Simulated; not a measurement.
# Zr2Cl8Ru2, PBEsol: a self-consistent calculation at fixed positions

Program: an electronic-structure code (development build), plane waves with its own PAW datasets. The cell is a known structure type with other elements put in, at an estimated volume. It was generated, and needn't be a real material.

## Input

Lengths are in Å, energies in eV and positions fractional. Keys for the starting density, mixing and convergence are left out.

```yaml
crystal:
  lattice:
    - [0.0, 6.27938626, 0.0]
    - [6.27938626, 0.0, 0.0]
    - [3.13969364, 3.13969364, -6.80718574]
  atoms:
    - { symbol: Zr, position: [0.5, 0.5, 0.0] }
    - { symbol: Zr, position: [0.25, 0.75, 0.5] }
    - { symbol: Cl, position: [0.2548, 0.3486, 0.8356] }
    - { symbol: Cl, position: [0.0986, 0.1596, 0.3356] }
    - { symbol: Cl, position: [0.9096, 0.8158, 0.8356] }
    - { symbol: Cl, position: [0.5658, 0.5048, 0.3356] }
    - { symbol: Cl, position: [0.4952, 0.9014, 0.6644] }
    - { symbol: Cl, position: [0.6514, 0.0904, 0.1644] }
    - { symbol: Cl, position: [0.8404, 0.4342, 0.6644] }
    - { symbol: Cl, position: [0.1842, 0.7452, 0.1644] }
    - { symbol: Ru, position: [0.0, 0.0, 0.0] }
    - { symbol: Ru, position: [0.75, 0.25, 0.5] }
kpoints:
  mp_grid: { grid: [3, 3, 3], shift: [0.0, 0.0, 0.5] }
magnetization:
  spin_polarized: false
scf:
  occupations: { method: fermi_dirac, width: 0.0937 }
  lower_state_search: "off"
hamiltonian:
  pseudopotentials: { kind: paw }
  xc: pbesol
basis:
  ecutwfc: 420
```

## Result

- Free energy: -28382.8249 eV per cell, -2365.2354 eV per atom (its zero depends on the PAW datasets)
- Energy extrapolated to zero smearing: -28382.6311 eV per cell
- Valence electrons: 112
- k-points at the start of the run: 6
- Spin: not polarised

Electrons near each atom are the smooth valence density's integral over a sphere (radii in Å: Zr 1.40, Cl 1.28, Ru 1.40). The spheres may overlap, only waves up to 11 Å⁻¹ are summed, and the values aren't ionic charges.

| Atom | Electrons |
|---|---|
| Zr 1 | 9.71 |
| Zr 2 | 9.71 |
| Cl 3 | 6.28 |
| Cl 4 | 6.28 |
| Cl 5 | 6.28 |
| Cl 6 | 6.28 |
| Cl 7 | 6.28 |
| Cl 8 | 6.28 |
| Cl 9 | 6.28 |
| Cl 10 | 6.28 |
| Ru 11 | 15.28 |
| Ru 12 | 15.28 |

Long-wave Fourier components of the smooth valence density, as its integral over the cell times exp(-iG·r), in electrons:

| h k l | d, Å | Re | Im |
|---|---|---|---|
| 0 1 0 | 5.702 | 4.78 | -4.78 |
| 0 1 1 | 5.702 | 4.78 | 4.78 |
| 1 0 0 | 5.702 | 4.78 | 4.78 |
| 1 0 1 | 5.702 | 4.78 | -4.78 |
| 1 1 0 | 3.719 | 36.1 | 0.00 |
| 1 -1 1 | 3.719 | 36.1 | 0.00 |
| 1 -1 -1 | 3.719 | 36.1 | 0.00 |
| 1 1 2 | 3.719 | 36.1 | 0.00 |
| 0 1 2 | 3.678 | 9.24 | -9.24 |
| 0 1 -1 | 3.678 | 9.24 | 9.24 |
| 1 0 2 | 3.678 | 9.24 | 9.24 |
| 1 0 -1 | 3.678 | 9.24 | -9.24 |
| 0 0 2 | 3.404 | 19.1 | 0.00 |
| 0 2 1 | 3.140 | 9.77 | 0.00 |

This state isn't known to be the ground state.
